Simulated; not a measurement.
# Zn2P2Ca, r2SCAN: a self-consistent calculation at fixed positions

Program: an electronic-structure code (development build), plane waves with its own PAW datasets. The cell is strained, with displaced atoms. It was generated, and needn't be a real material.

## Input

Lengths are in Å, energies in eV and positions fractional. Keys for the starting density, mixing and convergence are left out.

```yaml
crystal:
  lattice:
    - [1.998697, 3.525554, 0.048269]
    - [-2.0166, 3.53589, 0.046761]
    - [0.002553, 0.092884, 6.794058]
  atoms:
    - { symbol: Zn, position: [0.409057, 0.259092, 0.599574] }
    - { symbol: Zn, position: [0.724086, 0.646093, 0.379637] }
    - { symbol: P, position: [0.364241, 0.3264, 0.252137] }
    - { symbol: P, position: [0.726348, 0.600245, 0.715722] }
    - { symbol: Ca, position: [0.030605, 0.92821, 0.968629] }
kpoints:
  mp_grid: { grid: [5, 5, 3], shift: [0.5, 0.5, 0.0] }
magnetization:
  spin_polarized: false
scf:
  occupations: { method: fermi_dirac }
  lower_state_search: "off"
hamiltonian:
  pseudopotentials: { kind: paw }
  xc: r2scan
basis:
  ecutwfc: 500
```

## Result

- Free energy: -9995.2405 eV per cell, -1999.0481 eV per atom (its zero depends on the PAW datasets)
- Energy extrapolated to zero smearing: -9995.2404 eV per cell
- Valence electrons: 44
- k-points at the start of the run: 38
- Spin: not polarised

Electrons near each atom are the smooth valence density's integral over a sphere (radii in Å: Zn 1.40, P 1.39, Ca 1.40). The spheres may overlap, only waves up to 11 Å⁻¹ are summed, and the values aren't ionic charges.

| Atom | Electrons |
|---|---|
| Zn 1 | 11.43 |
| Zn 2 | 11.46 |
| P 3 | 4.66 |
| P 4 | 4.75 |
| Ca 5 | 8.42 |

Long-wave Fourier components of the smooth valence density, as its integral over the cell times exp(-iG·r), in electrons:

| h k l | d, Å | Re | Im |
|---|---|---|---|
| 0 0 1 | 6.792 | -9.46 | 0.44 |
| 1 1 0 | 3.530 | -6.70 | 3.03 |
| 0 1 0 | 3.498 | -3.54 | 0.17 |
| 1 0 0 | 3.482 | -4.94 | 3.43 |
| 0 0 2 | 3.396 | 4.50 | 1.91 |
| 1 1 1 | 3.167 | 8.20 | 2.80 |
| 0 1 1 | 3.126 | 15.9 | 7.90 |
| 1 0 1 | 3.117 | 17.8 | -5.03 |
| 1 1 -1 | 3.098 | 18.7 | -2.16 |
| 0 1 -1 | 3.094 | 3.25 | 0.56 |
| 1 0 -1 | 3.081 | 7.05 | -2.67 |
| 1 1 2 | 2.481 | 14.4 | 3.03 |
| 0 1 2 | 2.452 | -8.84 | -1.97 |
| 1 0 2 | 2.449 | -7.47 | 4.77 |

This state isn't known to be the ground state.
